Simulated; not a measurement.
# Ce2C4B4, PBE: a self-consistent calculation at fixed positions

Program: an electronic-structure code (development build), plane waves with its own PAW datasets. The cell matches entry 1521691 of the Crystallography Open Database, at 1.025 times its volume per atom.

## Input

Lengths are in Å, energies in eV and positions fractional. Keys for the starting density, mixing and convergence are left out.

```yaml
crystal:
  lattice:
    - [5.440516, 0.0, 0.0]
    - [0.0, 5.440516, 0.0]
    - [0.0, 0.0, 3.876058]
  atoms:
    - { symbol: Ce, position: [0.0, 0.0, 0.0] }
    - { symbol: Ce, position: [0.5, 0.5, 0.0] }
    - { symbol: C, position: [0.16, 0.66, 0.5] }
    - { symbol: C, position: [0.34, 0.16, 0.5] }
    - { symbol: C, position: [0.84, 0.34, 0.5] }
    - { symbol: C, position: [0.66, 0.84, 0.5] }
    - { symbol: B, position: [0.361, 0.861, 0.5] }
    - { symbol: B, position: [0.139, 0.361, 0.5] }
    - { symbol: B, position: [0.639, 0.139, 0.5] }
    - { symbol: B, position: [0.861, 0.639, 0.5] }
kpoints:
  mp_grid: { grid: [4, 4, 5], shift: [0.0, 0.0, 0.0] }
magnetization:
  spin_polarized: false
scf:
  occupations: { method: fermi_dirac }
  lower_state_search: "off"
hamiltonian:
  pseudopotentials: { kind: paw }
  xc: pbe
basis:
  ecutwfc: 420
```

## Result

- Free energy: -14782.8750 eV per cell, -1478.2875 eV per atom (its zero depends on the PAW datasets)
- Energy extrapolated to zero smearing: -14782.6833 eV per cell
- Valence electrons: 52
- k-points at the start of the run: 18
- Spin: not polarised

Electrons near each atom are the smooth valence density's integral over a sphere (radii in Å: Ce 1.40, C 1.06, B 1.15). The spheres may overlap, only waves up to 11 Å⁻¹ are summed, and the values aren't ionic charges.

| Atom | Electrons |
|---|---|
| Ce 1 | 9.37 |
| Ce 2 | 9.37 |
| C 3 | 4.21 |
| C 4 | 4.21 |
| C 5 | 4.21 |
| C 6 | 4.21 |
| B 7 | 3.67 |
| B 8 | 3.67 |
| B 9 | 3.67 |
| B 10 | 3.67 |

Long-wave Fourier components of the smooth valence density, as its integral over the cell times exp(-iG·r), in electrons:

| h k l | d, Å | Re | Im |
|---|---|---|---|
| 0 0 1 | 3.876 | -6.26 | 0.00 |
| 1 1 0 | 3.847 | 6.51 | 0.00 |
| 1 -1 0 | 3.847 | 6.51 | 0.00 |
| 1 1 1 | 2.731 | 12.1 | 0.00 |
| 1 1 -1 | 2.731 | 12.1 | 0.00 |
| 1 -1 1 | 2.731 | 12.1 | 0.00 |
| 1 -1 -1 | 2.731 | 12.1 | 0.00 |
| 0 2 0 | 2.720 | 2.90 | 0.00 |
| 2 0 0 | 2.720 | 2.90 | 0.00 |
| 1 2 0 | 2.433 | -2.84 | 0.00 |
| 1 -2 0 | 2.433 | 2.84 | 0.00 |
| 2 1 0 | 2.433 | 2.84 | 0.00 |
| 2 -1 0 | 2.433 | -2.84 | 0.00 |
| 0 2 1 | 2.227 | 7.91 | 0.00 |

This state isn't known to be the ground state.
